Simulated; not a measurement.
# Si4Hf4Pt4, PBE: a self-consistent calculation at fixed positions

Program: an electronic-structure code (development build), plane waves with its own PAW datasets. The cell is strained, with displaced atoms. It was generated, and needn't be a real material.

## Input

Lengths are in Å, energies in eV and positions fractional. Keys for the starting density, mixing and convergence are left out.

```yaml
crystal:
  lattice:
    - [6.798835, 0.073197, 0.048673]
    - [0.0434, 3.861278, -0.0531]
    - [0.055786, -0.102644, 7.810118]
  atoms:
    - { symbol: Si, position: [0.787742, 0.208873, 0.57205] }
    - { symbol: Si, position: [0.730293, 0.738665, 0.128303] }
    - { symbol: Si, position: [0.271079, 0.284122, 0.864723] }
    - { symbol: Si, position: [0.247966, 0.786611, 0.404133] }
    - { symbol: Hf, position: [0.002399, 0.237866, 0.183225] }
    - { symbol: Hf, position: [0.441295, 0.71688, 0.673643] }
    - { symbol: Hf, position: [0.522885, 0.250744, 0.347033] }
    - { symbol: Hf, position: [0.984619, 0.738837, 0.818909] }
    - { symbol: Pt, position: [0.120093, 0.221577, 0.537134] }
    - { symbol: Pt, position: [0.354734, 0.721863, 0.063847] }
    - { symbol: Pt, position: [0.628124, 0.273248, 0.965735] }
    - { symbol: Pt, position: [0.833544, 0.703415, 0.425343] }
kpoints:
  mp_grid: { grid: [3, 5, 3], shift: [0.0, 0.5, 0.5] }
magnetization:
  spin_polarized: false
scf:
  occupations: { method: fermi_dirac }
  lower_state_search: "off"
hamiltonian:
  pseudopotentials: { kind: paw }
  xc: pbe
basis:
  ecutwfc: 420
```

## Result

- Free energy: -115529.4215 eV per cell, -9627.4518 eV per atom (its zero depends on the PAW datasets)
- Energy extrapolated to zero smearing: -115529.3522 eV per cell
- Valence electrons: 192
- k-points at the start of the run: 23
- Spin: not polarised

Electrons near each atom are the smooth valence density's integral over a sphere (radii in Å: Si 1.40, Hf 1.40, Pt 1.40). The spheres may overlap, only waves up to 11 Å⁻¹ are summed, and the values aren't ionic charges.

| Atom | Electrons |
|---|---|
| Si 1 | 4.27 |
| Si 2 | 3.97 |
| Si 3 | 3.82 |
| Si 4 | 4.18 |
| Hf 5 | 23.91 |
| Hf 6 | 24.03 |
| Hf 7 | 24.07 |
| Hf 8 | 23.83 |
| Pt 9 | 17.48 |
| Pt 10 | 17.13 |
| Pt 11 | 17.16 |
| Pt 12 | 17.47 |

Long-wave Fourier components of the smooth valence density, as the integral over the cell of the density times exp(-iG·r), in electrons:

| h k l | d, Å | Re | Im |
|---|---|---|---|
| 0 0 1 | 7.807 | -5.66 | -5.42 |
| 1 0 0 | 6.797 | 0.40 | -1.53 |
| 1 0 1 | 5.164 | 13.7 | 0.79 |
| 1 0 -1 | 5.089 | -6.30 | 0.51 |
| 0 0 2 | 3.904 | -2.43 | 3.77 |
| 0 1 0 | 3.860 | -9.45 | -0.83 |
| 0 1 -1 | 3.498 | 45.5 | 6.85 |
| 0 1 1 | 3.423 | -48.7 | -0.33 |
| 1 0 2 | 3.407 | -36.1 | 2.22 |
| 2 0 0 | 3.398 | 54.4 | 9.08 |
| 1 1 0 | 3.389 | 13.5 | -3.38 |
| 1 0 -2 | 3.364 | 17.4 | 2.92 |
| 1 -1 0 | 3.325 | -0.82 | -1.76 |
| 2 0 1 | 3.133 | -5.04 | 0.53 |

This state isn't known to be the ground state.
